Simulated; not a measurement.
# SiCo2Nd, r2SCAN: a self-consistent calculation at fixed positions

Program: an electronic-structure code (development build), plane waves with its own PAW datasets. The system is an isolated atom, molecule or cluster in a periodic box.

## Input

Lengths are in Å, energies in eV and positions fractional. Keys for the starting density, mixing and convergence are left out.

```yaml
crystal:
  lattice:
    - [13.928978, 0.0, 0.0]
    - [0.0, 13.928978, 0.0]
    - [0.0, 0.0, 13.928978]
  atoms:
    - { symbol: Si, position: [0.5, 0.5, 0.5] }
    - { symbol: Co, position: [0.5, 0.639552062, 0.590800466] }
    - { symbol: Nd, position: [0.639552062, 0.360447938, 0.416184186] }
    - { symbol: Co, position: [0.639552062, 0.5, 0.590800466] }
kpoints:
  mp_grid: { grid: [1, 1, 1], shift: [0.0, 0.0, 0.0] }
magnetization:
  spin_polarized: false
scf:
  occupations: { method: fermi_dirac }
hamiltonian:
  pseudopotentials: { kind: paw }
  xc: r2scan
basis:
  ecutwfc: 500
```

## Result

- Free energy: -18232.1753 eV per cell, -4558.0438 eV per atom (its zero depends on the PAW datasets)
- Energy extrapolated to zero smearing: -18231.7908 eV per cell
- Valence electrons: 52
- k-points at the start of the run: 1
- Spin: not polarised

Electrons near each atom are the smooth valence density's integral over a sphere (radii in Å: Si 1.40, Co 1.39, Nd 1.40). The spheres may overlap, only waves up to 11 Å⁻¹ are summed, and the values aren't ionic charges.

| Atom | Electrons |
|---|---|
| Si 1 | 3.09 |
| Co 2 | 16.10 |
| Nd 3 | 11.49 |
| Co 4 | 16.16 |

Long-wave Fourier components of the smooth valence density, as its integral over the cell times exp(-iG·r), in electrons:

| h k l | d, Å | Re | Im |
|---|---|---|---|
| 0 0 1 | 13.929 | -43.5 | 11.6 |
| 0 1 0 | 13.929 | -40.0 | 2.82 |
| 1 0 0 | 13.929 | -39.8 | 22.9 |
| 0 1 1 | 9.849 | 22.1 | -13.0 |
| 0 1 -1 | 9.849 | 45.1 | 8.30 |
| 1 0 1 | 9.849 | 31.3 | -29.6 |
| 1 0 -1 | 9.849 | 35.5 | -8.54 |
| 1 1 0 | 9.849 | 37.4 | -25.3 |
| 1 -1 0 | 9.849 | 22.7 | -12.4 |
| 1 1 1 | 8.042 | -18.0 | 26.3 |
| 1 1 -1 | 8.042 | -44.8 | 15.8 |
| 1 -1 1 | 8.042 | -25.0 | 22.6 |
| 1 -1 -1 | 8.042 | -13.5 | -1.91 |
| 0 0 2 | 6.965 | 22.6 | -19.0 |

This state isn't known to be the ground state.
